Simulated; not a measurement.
# CsP3Hg4, PBE: a self-consistent calculation at fixed positions

Program: an electronic-structure code (development build), plane waves with its own PAW datasets. The cell is a known structure type with other elements put in, then strained and with its atoms displaced. It was generated, and needn't be a real material.

## Input

Lengths are in Å, energies in eV and positions fractional. Keys for the starting density, mixing and convergence are left out.

```yaml
crystal:
  lattice:
    - [4.407724, -0.005244, -0.006605]
    - [-0.005244, 4.399089, 0.002328]
    - [-0.016705, 0.005887, 11.147274]
  atoms:
    - { symbol: Cs, position: [0.991273, 0.044032, 0.502378] }
    - { symbol: P, position: [0.558606, 0.537979, 0.269029] }
    - { symbol: P, position: [0.528267, 0.5137, 0.714625] }
    - { symbol: P, position: [0.998213, 0.974132, 0.024092] }
    - { symbol: Hg, position: [0.992395, 0.485396, 0.159932] }
    - { symbol: Hg, position: [0.486229, 0.006871, 0.169879] }
    - { symbol: Hg, position: [0.997578, 0.466388, 0.833518] }
    - { symbol: Hg, position: [0.521203, 0.990956, 0.863559] }
kpoints:
  mp_grid: { grid: [4, 4, 2], shift: [0.5, 0.5, 0.5] }
magnetization:
  spin_polarized: false
scf:
  occupations: { method: fermi_dirac }
  lower_state_search: "off"
hamiltonian:
  pseudopotentials: { kind: paw }
  xc: pbe
basis:
  ecutwfc: 420
```

## Result

- Free energy: -63189.9594 eV per cell, -7898.7449 eV per atom (its zero depends on the PAW datasets)
- Energy extrapolated to zero smearing: -63189.9545 eV per cell
- Valence electrons: 104
- k-points at the start of the run: 16
- Spin: not polarised

Electrons near each atom are the smooth valence density's integral over a sphere (radii in Å: Cs 1.40, P 1.39, Hg 1.40). The spheres may overlap, only waves up to 11 Å⁻¹ are summed, and the values aren't ionic charges.

| Atom | Electrons |
|---|---|
| Cs 1 | 6.68 |
| P 2 | 4.76 |
| P 3 | 4.37 |
| P 4 | 4.41 |
| Hg 5 | 18.79 |
| Hg 6 | 18.75 |
| Hg 7 | 18.60 |
| Hg 8 | 18.56 |

Long-wave Fourier components of the smooth valence density, as its integral over the cell times exp(-iG·r), in electrons:

| h k l | d, Å | Re | Im |
|---|---|---|---|
| 0 0 1 | 11.147 | 36.7 | -2.54 |
| 0 0 2 | 5.574 | -24.8 | -0.16 |
| 1 0 0 | 4.408 | 2.29 | 3.78 |
| 0 1 0 | 4.399 | 2.13 | -4.40 |
| 1 0 -1 | 4.103 | -0.56 | -1.06 |
| 1 0 1 | 4.095 | -3.99 | 2.44 |
| 0 1 1 | 4.093 | 1.92 | -2.73 |
| 0 1 -1 | 4.090 | 0.12 | 1.77 |
| 0 0 3 | 3.716 | -54.8 | 6.36 |
| 1 0 -2 | 3.462 | 9.19 | 1.86 |
| 0 1 2 | 3.455 | 13.4 | 3.19 |
| 1 0 2 | 3.452 | 4.30 | -3.75 |
| 0 1 -2 | 3.451 | 13.2 | -1.58 |
| 1 -1 0 | 3.117 | -42.0 | 4.15 |

This state isn't known to be the ground state.
